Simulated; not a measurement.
# V2Cl2O2, r2SCAN: a self-consistent calculation at fixed positions

Program: an electronic-structure code (development build), plane waves with its own PAW datasets. The cell is disordered. It was generated, and needn't be a real material.

## Input

Lengths are in Å, energies in eV and positions fractional. Keys for the starting density, mixing and convergence are left out.

```yaml
crystal:
  lattice:
    - [5.24666, 0.164681, 0.305046]
    - [0.713527, 4.13587, 0.051757]
    - [0.980178, 0.042874, 4.68384]
  atoms:
    - { symbol: V, position: [0.173365, 0.162102, 0.618686] }
    - { symbol: V, position: [0.734771, 0.723031, 0.126139] }
    - { symbol: Cl, position: [0.704352, 0.00479, 0.61245] }
    - { symbol: Cl, position: [0.210813, 0.671011, 0.26608] }
    - { symbol: O, position: [0.205805, 0.639872, 0.835493] }
    - { symbol: O, position: [0.518218, 0.387262, 0.901455] }
kpoints:
  mp_grid: { grid: [4, 5, 4], shift: [0.5, 0.0, 0.0] }
magnetization:
  spin_polarized: false
scf:
  occupations: { method: fermi_dirac, width: 0.0551 }
  lower_state_search: "off"
hamiltonian:
  pseudopotentials: { kind: paw }
  xc: r2scan
basis:
  ecutwfc: 500
```

## Result

- Free energy: -9129.3925 eV per cell, -1521.5654 eV per atom (its zero depends on the PAW datasets)
- Energy extrapolated to zero smearing: -9129.3366 eV per cell
- Valence electrons: 52
- k-points at the start of the run: 40
- Spin: not polarised

Electrons near each atom are the smooth valence density's integral over a sphere (radii in Å: V 1.40, Cl 1.28, O 0.95). The spheres may overlap, only waves up to 11 Å⁻¹ are summed, and the values aren't ionic charges.

| Atom | Electrons |
|---|---|
| V 1 | 11.55 |
| V 2 | 11.52 |
| Cl 3 | 6.27 |
| Cl 4 | 6.29 |
| O 5 | 5.49 |
| O 6 | 5.44 |

Long-wave Fourier components of the smooth valence density, as its integral over the cell times exp(-iG·r), in electrons:

| h k l | d, Å | Re | Im |
|---|---|---|---|
| 1 0 0 | 4.979 | -0.19 | -3.47 |
| 0 0 1 | 4.619 | 2.21 | 5.56 |
| 0 1 0 | 4.111 | -1.13 | 6.08 |
| 1 0 1 | 3.924 | 2.67 | 8.19 |
| 1 1 0 | 3.523 | -4.70 | 3.35 |
| 1 1 1 | 3.088 | 1.11 | 8.71 |
| 0 1 1 | 3.076 | 1.54 | 13.6 |
| 0 1 -1 | 3.066 | -23.5 | 6.58 |
| 1 0 -1 | 3.023 | -14.3 | 7.11 |
| 1 -1 0 | 2.906 | 10.9 | 1.26 |
| 1 -1 1 | 2.641 | 0.30 | -3.49 |
| 1 1 -1 | 2.582 | 2.71 | 0.61 |
| 2 0 0 | 2.490 | -14.8 | -12.7 |
| 2 0 1 | 2.471 | 6.27 | 5.13 |

This state isn't known to be the ground state.
